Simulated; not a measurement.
# GePt3Ba3, PBEsol: a self-consistent calculation at fixed positions

Program: an electronic-structure code (development build), plane waves with its own PAW datasets. The system is an isolated atom, molecule or cluster in a periodic box.

## Input

Lengths are in Å, energies in eV and positions fractional. Keys for the starting density, mixing and convergence are left out.

```yaml
crystal:
  lattice:
    - [16.107519, 0.0, 0.0]
    - [0.0, 15.952867, 0.0]
    - [0.0, 0.0, 13.053031]
  atoms:
    - { symbol: Ge, position: [0.526212473, 0.489484899, 0.562345657] }
    - { symbol: Pt, position: [0.471194955, 0.628055993, 0.595844561] }
    - { symbol: Pt, position: [0.432905909, 0.392154714, 0.480492756] }
    - { symbol: Pt, position: [0.672485043, 0.464093175, 0.568096744] }
    - { symbol: Ba, position: [0.327514957, 0.549931755, 0.436935875] }
    - { symbol: Ba, position: [0.661392804, 0.669310017, 0.577452662] }
    - { symbol: Ba, position: [0.622009979, 0.330689983, 0.404155439] }
kpoints:
  mp_grid: { grid: [1, 1, 1], shift: [0.0, 0.0, 0.0] }
magnetization:
  spin_polarized: false
scf:
  occupations: { method: gaussian, width: 0.0464 }
  lower_state_search: "off"
hamiltonian:
  pseudopotentials: { kind: paw }
  xc: pbesol
basis:
  ecutwfc: 420
```

## Result

- Free energy: -58987.0520 eV per cell, -8426.7217 eV per atom (its zero depends on the PAW datasets)
- Energy extrapolated to zero smearing: -58987.0180 eV per cell
- Valence electrons: 98
- k-points at the start of the run: 1
- Spin: not polarised

Electrons near each atom are the smooth valence density's integral over a sphere (radii in Å: Ge 1.40, Pt 1.40, Ba 1.40). The spheres may overlap, only waves up to 11 Å⁻¹ are summed, and the values aren't ionic charges.

| Atom | Electrons |
|---|---|
| Ge 1 | 13.08 |
| Pt 2 | 16.85 |
| Pt 3 | 16.86 |
| Pt 4 | 16.87 |
| Ba 5 | 7.32 |
| Ba 6 | 7.32 |
| Ba 7 | 7.31 |

Long-wave Fourier components of the smooth valence density, as its integral over the cell times exp(-iG·r), in electrons:

| h k l | d, Å | Re | Im |
|---|---|---|---|
| 1 0 0 | 16.108 | -72.0 | 13.6 |
| 0 1 0 | 15.953 | -75.5 | -0.47 |
| 0 0 1 | 13.053 | -84.8 | 16.2 |
| 1 1 0 | 11.335 | 57.8 | -8.46 |
| 1 -1 0 | 11.335 | 52.7 | -9.38 |
| 1 0 1 | 10.141 | 53.3 | -24.1 |
| 1 0 -1 | 10.141 | 71.8 | 2.51 |
| 0 1 1 | 10.102 | 52.8 | -11.9 |
| 0 1 -1 | 10.102 | 79.3 | 15.8 |
| 1 1 1 | 8.558 | -29.6 | 13.5 |
| 1 1 -1 | 8.558 | -70.3 | -2.67 |
| 1 -1 1 | 8.558 | -49.3 | 23.6 |
| 1 -1 -1 | 8.558 | -44.9 | -5.27 |
| 2 0 0 | 8.054 | 22.4 | -7.94 |

This state isn't known to be the ground state.
